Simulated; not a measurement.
# CaI2, r2SCAN: a self-consistent calculation at fixed positions

Program: an electronic-structure code (development build), plane waves with its own PAW datasets. The cell is disordered. It was generated, and needn't be a real material.

## Input

Lengths are in Å, energies in eV and positions fractional. Keys for the starting density, mixing and convergence are left out.

```yaml
crystal:
  lattice:
    - [5.174777, 0.079627, 0.139606]
    - [0.625634, 4.4174, -0.36914]
    - [-0.031103, 0.287687, 5.675166]
  atoms:
    - { symbol: Ca, position: [0.493292, 0.672606, 0.0693] }
    - { symbol: I, position: [0.589304, 0.168858, 0.556066] }
    - { symbol: I, position: [0.046056, 0.612472, 0.599206] }
kpoints:
  mp_grid: { grid: [4, 4, 3], shift: [0.5, 0.5, 0.5] }
magnetization:
  spin_polarized: false
scf:
  occupations: { method: fermi_dirac }
  lower_state_search: "off"
hamiltonian:
  pseudopotentials: { kind: paw }
  xc: r2scan
basis:
  ecutwfc: 500
```

## Result

- Free energy: -16879.2301 eV per cell, -5626.4100 eV per atom (its zero depends on the PAW datasets)
- Energy extrapolated to zero smearing: -16879.2087 eV per cell
- Valence electrons: 44
- k-points at the start of the run: 24
- Spin: not polarised

Electrons near each atom are the smooth valence density's integral over a sphere (radii in Å: Ca 1.40, I 1.40). The spheres may overlap, only waves up to 11 Å⁻¹ are summed, and the values aren't ionic charges.

| Atom | Electrons |
|---|---|
| Ca 1 | 8.17 |
| I 2 | 15.11 |
| I 3 | 15.12 |

Long-wave Fourier components of the smooth valence density, as its integral over the cell times exp(-iG·r), in electrons:

| h k l | d, Å | Re | Im |
|---|---|---|---|
| 0 0 1 | 5.677 | -18.3 | 10.2 |
| 1 0 0 | 5.115 | -5.95 | 3.07 |
| 0 1 0 | 4.421 | -6.82 | 3.26 |
| 1 0 1 | 3.853 | -6.00 | 2.59 |
| 1 0 -1 | 3.749 | -5.36 | -9.37 |
| 1 1 0 | 3.632 | -2.56 | 16.1 |
| 0 1 -1 | 3.553 | -2.19 | 10.3 |
| 0 1 1 | 3.427 | 0.52 | 6.20 |
| 1 -1 0 | 3.116 | -16.4 | -4.11 |
| 1 1 -1 | 3.075 | 17.3 | -16.8 |
| 1 1 1 | 3.045 | -3.97 | -25.1 |
| 0 0 2 | 2.839 | 13.7 | -19.3 |
| 1 -1 1 | 2.783 | 22.7 | 2.82 |
| 1 -1 -1 | 2.684 | 10.6 | 19.8 |

This state isn't known to be the ground state.
